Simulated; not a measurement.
# WN2, PBE: a self-consistent calculation at fixed positions

Program: an electronic-structure code (development build), plane waves with its own PAW datasets. The cell matches entry 1542030 of the Crystallography Open Database, at 1.026 times its volume per atom.

## Input

Lengths are in Å, energies in eV and positions fractional. Keys for the starting density, mixing and convergence are left out.

```yaml
crystal:
  lattice:
    - [1.457423, 2.524328, 0.0]
    - [-1.457423, 2.524328, 0.0]
    - [0.0, -1.682885, 5.51367]
  atoms:
    - { symbol: W, position: [0.0, 0.0, 0.0] }
    - { symbol: "N", position: [0.177, 0.177, 0.531] }
    - { symbol: "N", position: [0.823, 0.823, 0.469] }
kpoints:
  mp_grid: { grid: [7, 7, 3], shift: [0.0, 0.0, 0.0] }
magnetization:
  spin_polarized: false
scf:
  occupations: { method: fermi_dirac, width: 0.0604 }
  lower_state_search: "off"
hamiltonian:
  pseudopotentials: { kind: paw }
  xc: pbe
basis:
  ecutwfc: 420
```

## Result

- Free energy: -11144.2320 eV per cell, -3714.7440 eV per atom (its zero depends on the PAW datasets)
- Energy extrapolated to zero smearing: -11144.2153 eV per cell
- Valence electrons: 24
- k-points at the start of the run: 44
- Spin: not polarised

Electrons near each atom are the smooth valence density's integral over a sphere (radii in Å: W 1.40, N 1.02). The spheres may overlap, only waves up to 11 Å⁻¹ are summed, and the values aren't ionic charges.

| Atom | Electrons |
|---|---|
| W 1 | 12.04 |
| N 2 | 4.58 |
| N 3 | 4.58 |

Long-wave Fourier components of the smooth valence density, as its integral over the cell times exp(-iG·r), in electrons:

| h k l | d, Å | Re | Im |
|---|---|---|---|
| 0 0 1 | 5.514 | 2.79 | 0.00 |
| 0 0 2 | 2.757 | 12.2 | 0.00 |
| 0 1 0 | 2.495 | 7.90 | 0.00 |
| 1 0 0 | 2.495 | 7.90 | 0.00 |
| 1 1 -1 | 2.495 | 7.89 | 0.00 |
| 1 1 0 | 2.414 | 2.09 | 0.00 |
| 0 1 -1 | 2.414 | 2.09 | 0.00 |
| 1 0 -1 | 2.414 | 2.09 | 0.00 |
| 0 1 1 | 2.155 | 3.34 | 0.00 |
| 1 0 1 | 2.155 | 3.34 | 0.00 |
| 1 1 -2 | 2.155 | 3.34 | 0.00 |
| 0 1 -2 | 2.007 | 6.95 | 0.00 |
| 1 0 -2 | 2.007 | 6.95 | 0.00 |
| 1 1 1 | 2.007 | 6.95 | 0.00 |

This state isn't known to be the ground state.
